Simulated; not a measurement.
# Rb2Cu6S4, PBE: a self-consistent calculation at fixed positions

Program: an electronic-structure code (development build), plane waves with its own PAW datasets. The cell is strained, with displaced atoms. It was generated, and needn't be a real material.

## Input

Lengths are in Å, energies in eV and positions fractional. Keys for the starting density, mixing and convergence are left out.

```yaml
crystal:
  lattice:
    - [0.04913, 4.067817, 0.063171]
    - [7.475959, -1.941577, -0.0973]
    - [3.273174, -0.084656, -7.867536]
  atoms:
    - { symbol: Rb, position: [0.116741, 0.255208, 0.951065] }
    - { symbol: Rb, position: [0.828078, 0.696892, 0.062945] }
    - { symbol: Cu, position: [0.609396, 0.211619, 0.342442] }
    - { symbol: Cu, position: [0.382725, 0.854954, 0.621415] }
    - { symbol: Cu, position: [0.618078, 0.358073, 0.567528] }
    - { symbol: Cu, position: [0.313759, 0.634341, 0.41655] }
    - { symbol: Cu, position: [0.079989, 0.132087, 0.599073] }
    - { symbol: Cu, position: [0.944223, 0.855132, 0.404222] }
    - { symbol: S, position: [0.452554, 0.964178, 0.275932] }
    - { symbol: S, position: [0.552421, 0.999523, 0.776702] }
    - { symbol: S, position: [0.161691, 0.405533, 0.315933] }
    - { symbol: S, position: [0.825737, 0.628407, 0.677554] }
kpoints:
  mp_grid: { grid: [5, 3, 3], shift: [0.0, 0.0, 0.5] }
magnetization:
  spin_polarized: false
scf:
  occupations: { method: fermi_dirac }
  lower_state_search: "off"
hamiltonian:
  pseudopotentials: { kind: paw }
  xc: pbe
basis:
  ecutwfc: 420
```

## Result

- Free energy: -49898.1369 eV per cell, -4158.1781 eV per atom (its zero depends on the PAW datasets)
- Energy extrapolated to zero smearing: -49898.1327 eV per cell
- Valence electrons: 156
- k-points at the start of the run: 23
- Spin: not polarised

Electrons near each atom are the smooth valence density's integral over a sphere (radii in Å: Rb 1.40, Cu 1.40, S 1.32). The spheres may overlap, only waves up to 11 Å⁻¹ are summed, and the values aren't ionic charges.

| Atom | Electrons |
|---|---|
| Rb 1 | 7.48 |
| Rb 2 | 7.49 |
| Cu 3 | 18.66 |
| Cu 4 | 18.80 |
| Cu 5 | 18.39 |
| Cu 6 | 18.67 |
| Cu 7 | 18.47 |
| Cu 8 | 18.84 |
| S 9 | 5.59 |
| S 10 | 5.51 |
| S 11 | 5.40 |
| S 12 | 5.30 |

Long-wave Fourier components of the smooth valence density, as its integral over the cell times exp(-iG·r), in electrons:

| h k l | d, Å | Re | Im |
|---|---|---|---|
| 0 0 1 | 7.836 | -75.0 | -4.60 |
| 0 1 0 | 6.897 | 14.9 | -1.22 |
| 0 1 1 | 6.626 | -3.77 | 6.09 |
| 0 1 -1 | 4.392 | -10.8 | -8.48 |
| 0 1 2 | 4.185 | -16.5 | -2.34 |
| 1 0 0 | 3.937 | -10.1 | -5.33 |
| 0 0 2 | 3.918 | 20.0 | 1.80 |
| 1 -1 0 | 3.863 | -6.40 | -10.4 |
| 0 2 1 | 3.745 | 3.58 | -1.11 |
| 1 -1 -1 | 3.675 | 9.37 | 3.91 |
| 1 0 1 | 3.639 | 18.7 | 7.89 |
| 0 2 0 | 3.448 | -29.1 | 5.51 |
| 1 0 -1 | 3.408 | 4.73 | 7.48 |
| 0 2 2 | 3.313 | -2.11 | -4.07 |

This state isn't known to be the ground state.
